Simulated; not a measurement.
# N4Y4, PBE: a self-consistent calculation at fixed positions

Program: an electronic-structure code (development build), plane waves with its own PAW datasets. The cell is strained, with displaced atoms. It was generated, and needn't be a real material.

## Input

Lengths are in Å, energies in eV and positions fractional. Keys for the starting density, mixing and convergence are left out.

```yaml
crystal:
  lattice:
    - [-2.421432, 2.501831, 4.845451]
    - [2.687988, -2.565231, 5.010429]
    - [2.420314, 2.399135, 0.050789]
  atoms:
    - { symbol: "N", position: [0.990343, 0.999852, 0.966714] }
    - { symbol: "N", position: [0.996778, 0.508584, 0.495951] }
    - { symbol: "N", position: [0.485388, 0.009526, 0.511099] }
    - { symbol: "N", position: [0.491344, 0.503937, 0.980584] }
    - { symbol: "Y", position: [0.257154, 0.233939, 0.009478] }
    - { symbol: "Y", position: [0.261469, 0.734634, 0.515628] }
    - { symbol: "Y", position: [0.727186, 0.270666, 0.51761] }
    - { symbol: "Y", position: [0.750553, 0.750239, 0.991955] }
kpoints:
  mp_grid: { grid: [3, 3, 5], shift: [0.0, 0.0, 0.0] }
magnetization:
  spin_polarized: false
scf:
  occupations: { method: fermi_dirac }
  lower_state_search: "off"
hamiltonian:
  pseudopotentials: { kind: paw }
  xc: pbe
basis:
  ecutwfc: 420
```

## Result

- Free energy: -16943.6555 eV per cell, -2117.9569 eV per atom (its zero depends on the PAW datasets)
- Energy extrapolated to zero smearing: -16943.6530 eV per cell
- Valence electrons: 64
- k-points at the start of the run: 23
- Spin: not polarised

Electrons near each atom are the smooth valence density's integral over a sphere (radii in Å: N 1.02, Y 1.40). The spheres may overlap, only waves up to 11 Å⁻¹ are summed, and the values aren't ionic charges.

| Atom | Electrons |
|---|---|
| N 1 | 4.75 |
| N 2 | 4.78 |
| N 3 | 4.83 |
| N 4 | 4.88 |
| Y 5 | 9.02 |
| Y 6 | 9.04 |
| Y 7 | 9.01 |
| Y 8 | 8.99 |

Long-wave Fourier components of the smooth valence density, as its integral over the cell times exp(-iG·r), in electrons:

| h k l | d, Å | Re | Im |
|---|---|---|---|
| 0 1 0 | 5.939 | -1.05 | 0.17 |
| 1 0 0 | 5.682 | -2.12 | -0.37 |
| 1 1 0 | 4.922 | 0.00 | 0.33 |
| 1 -1 0 | 3.595 | 0.29 | -1.95 |
| 0 0 1 | 3.407 | -0.06 | 2.70 |
| 1 2 0 | 3.039 | -2.21 | -0.06 |
| 0 1 1 | 2.986 | 1.14 | 0.59 |
| 0 2 0 | 2.970 | -6.51 | -1.68 |
| 1 0 1 | 2.936 | 0.17 | 0.18 |
| 2 1 0 | 2.934 | -1.22 | 0.56 |
| 0 1 -1 | 2.925 | 2.10 | -0.37 |
| 1 0 -1 | 2.908 | 1.41 | 0.47 |
| 2 0 0 | 2.841 | -6.27 | 1.33 |
| 1 1 1 | 2.840 | -6.56 | 1.91 |

This state isn't known to be the ground state.
